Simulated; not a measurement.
# O9Ta2Zn2Ca3, a composed functional: a self-consistent calculation at fixed positions

Program: an electronic-structure code (development build), plane waves with its own PAW datasets. The cell is a known structure type with other elements put in, at an estimated volume. It was generated, and needn't be a real material.

## Input

Lengths are in Å, energies in eV and positions fractional. Keys for the starting density, mixing and convergence are left out.

```yaml
crystal:
  lattice:
    - [2.762359, 4.784547, 0.0]
    - [-2.762359, 4.784547, 0.0]
    - [-2.762359, 1.594846, 7.604016]
  atoms:
    - { symbol: O, position: [0.1574, 0.0548, 0.312] }
    - { symbol: O, position: [0.7878, 0.8454, 0.312] }
    - { symbol: O, position: [0.3668, 0.4758, 0.312] }
    - { symbol: O, position: [0.2122, 0.9452, 0.688] }
    - { symbol: O, position: [0.6332, 0.1546, 0.688] }
    - { symbol: O, position: [0.8426, 0.5242, 0.688] }
    - { symbol: O, position: [0.2617, 0.7383, 0.0] }
    - { symbol: O, position: [0.0, 0.2617, 0.0] }
    - { symbol: O, position: [0.7383, 0.0, 0.0] }
    - { symbol: Ta, position: [0.06481, 0.87038, 0.19443] }
    - { symbol: Ta, position: [0.93519, 0.12962, 0.80557] }
    - { symbol: Zn, position: [0.202, 0.596, 0.606] }
    - { symbol: Zn, position: [0.798, 0.404, 0.394] }
    - { symbol: Ca, position: [0.36845, 0.2631, 0.10535] }
    - { symbol: Ca, position: [0.63155, 0.7369, 0.89465] }
    - { symbol: Ca, position: [0.5, 0.0, 0.5] }
kpoints:
  mp_grid: { grid: [4, 4, 3], shift: [0.0, 0.5, 0.0] }
magnetization:
  spin_polarized: false
scf:
  occupations: { method: fermi_dirac }
  lower_state_search: "off"
hamiltonian:
  pseudopotentials: { kind: paw }
  xc: { exchange: { pbe: 0.33, b88: 0.67 }, correlation: lyp }
basis:
  ecutwfc: 420
```

## Result

- Free energy: -37138.1357 eV per cell, -2321.1335 eV per atom (its zero depends on the PAW datasets)
- Energy extrapolated to zero smearing: -37138.0821 eV per cell
- Valence electrons: 134
- k-points at the start of the run: 16
- Spin: not polarised

Electrons near each atom are the smooth valence density's integral over a sphere (radii in Å: O 0.95, Ta 1.40, Zn 1.40, Ca 1.40). The spheres may overlap, only waves up to 11 Å⁻¹ are summed, and the values aren't ionic charges.

| Atom | Electrons |
|---|---|
| O 1 | 5.81 |
| O 2 | 5.81 |
| O 3 | 5.81 |
| O 4 | 5.81 |
| O 5 | 5.81 |
| O 6 | 5.81 |
| O 7 | 5.86 |
| O 8 | 5.86 |
| O 9 | 5.86 |
| Ta 10 | 12.50 |
| Ta 11 | 12.50 |
| Zn 12 | 11.01 |
| Zn 13 | 11.01 |
| Ca 14 | 8.84 |
| Ca 15 | 8.84 |
| Ca 16 | 8.82 |

Long-wave Fourier components of the smooth valence density, as its integral over the cell times exp(-iG·r), in electrons:

| h k l | d, Å | Re | Im |
|---|---|---|---|
| 0 0 1 | 7.604 | -0.57 | 0.00 |
| 1 0 0 | 4.683 | 11.3 | 0.00 |
| 1 1 0 | 4.683 | 11.3 | 0.00 |
| 0 1 1 | 4.683 | 11.3 | 0.00 |
| 0 1 0 | 4.412 | 12.3 | 0.00 |
| 1 0 -1 | 4.412 | 12.3 | 0.00 |
| 1 1 1 | 4.412 | 12.3 | 0.00 |
| 0 0 2 | 3.802 | -4.26 | 0.00 |
| 1 0 1 | 3.665 | -2.56 | 0.00 |
| 0 1 2 | 3.665 | -2.56 | 0.00 |
| 1 1 -1 | 3.665 | -2.56 | 0.00 |
| 0 1 -1 | 3.302 | 11.1 | 0.00 |
| 1 1 2 | 3.302 | 11.1 | 0.00 |
| 1 0 -2 | 3.302 | 11.1 | 0.00 |

This state isn't known to be the ground state.
